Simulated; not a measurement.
# CoRu2O2H4, r2SCAN +U: a self-consistent calculation at fixed positions

Program: an electronic-structure code (development build), plane waves with its own PAW datasets. The cell is a slab in vacuum. It was generated, and needn't be a real material.

## Input

Lengths are in Å, energies in eV and positions fractional. Keys for the starting density, mixing and convergence are left out.

```yaml
crystal:
  lattice:
    - [3.245249, 0.0, 0.0]
    - [-0.425222, 7.954819, 0.0]
    - [0.0, 0.0, 13.124672]
  atoms:
    - { symbol: Co, position: [0.196589, 0.528365, 0.237669], spin: 3.0 }
    - { symbol: Ru, position: [0.534517, 0.037336, 0.111405], spin: 2.0 }
    - { symbol: Ru, position: [0.632919, 0.538824, 0.107632], spin: 2.0 }
    - { symbol: O, position: [0.168563, 0.767089, 0.235288] }
    - { symbol: O, position: [0.138092, 0.303579, 0.233372] }
    - { symbol: H, position: [0.893256, 0.356135, 0.0247] }
    - { symbol: H, position: [0.305213, 0.832206, 0.17634] }
    - { symbol: H, position: [0.268987, 0.224743, 0.191408] }
    - { symbol: H, position: [0.888709, 0.732979, 0.022695] }
kpoints:
  mp_grid: { grid: [6, 3, 1], shift: [0.5, 0.0, 0.0] }
magnetization:
  spin_polarized: true
scf:
  occupations: { method: fermi_dirac }
  lower_state_search: full
hamiltonian:
  pseudopotentials: { kind: paw }
  xc: r2scan
  hubbard:
    projectors: all-electron-ortho-atomic
    sites: [{ species: Co, l: d, u_eff: 1.61 }]
basis:
  ecutwfc: 500
```

## Result

- Free energy: -18101.0610 eV per cell, -2011.2290 eV per atom (its zero depends on the PAW datasets)
- Energy extrapolated to zero smearing: -18101.0241 eV per cell
- Valence electrons: 65
- k-points at the start of the run: 9
- Spin: collinear
- Total spin moment of the cell: about 1.8 μB

Electrons near each atom are the smooth valence density's integral over a sphere (radii in Å: Co 1.39, Ru 1.40, O 0.95, H 0.66). The spheres may overlap, only waves up to 11 Å⁻¹ are summed, and the values aren't ionic charges. The spin moments are the program's own, from other spheres that don't overlap.

| Atom | Electrons | Spin moment, μB |
|---|---|---|
| Co 1 | 17.15 | 2.09 |
| Ru 2 | 14.46 | -1.91 |
| Ru 3 | 14.75 | 1.86 |
| O 4 | 5.72 | 0.03 |
| O 5 | 5.84 | 0.03 |
| H 6 | 0.53 | -0.06 |
| H 7 | 0.98 | 0.00 |
| H 8 | 1.12 | 0.00 |
| H 9 | 0.53 | -0.06 |

Eigenvalues of the Hubbard occupation matrices (spin up; spin down):

- Co 1 3d: 0.88 0.98 0.99 1.00 1.00; 0.16 0.25 0.40 0.81 0.93

Long-wave Fourier components of the smooth valence density, as its integral over the cell times exp(-iG·r), in electrons:

| h k l | d, Å | Re | Im |
|---|---|---|---|
| 0 0 1 | 13.125 | 29.1 | -50.1 |
| 0 1 0 | 7.955 | -17.2 | 3.39 |
| 0 1 1 | 6.803 | 0.88 | 16.6 |
| 0 1 -1 | 6.803 | -5.12 | -15.4 |
| 0 0 2 | 6.562 | -20.7 | -34.1 |
| 0 1 2 | 5.062 | 14.7 | -0.01 |
| 0 1 -2 | 5.062 | 13.7 | -4.78 |
| 0 0 3 | 4.375 | -17.9 | 2.28 |
| 0 2 0 | 3.977 | 22.7 | -10.2 |
| 0 1 3 | 3.833 | -0.18 | -13.9 |
| 0 1 -3 | 3.833 | 4.38 | 13.5 |
| 0 2 1 | 3.807 | 7.78 | -23.0 |
| 0 2 -1 | 3.807 | 21.3 | 8.41 |
| 0 2 2 | 3.401 | -9.54 | -19.0 |

This state isn't known to be the ground state.
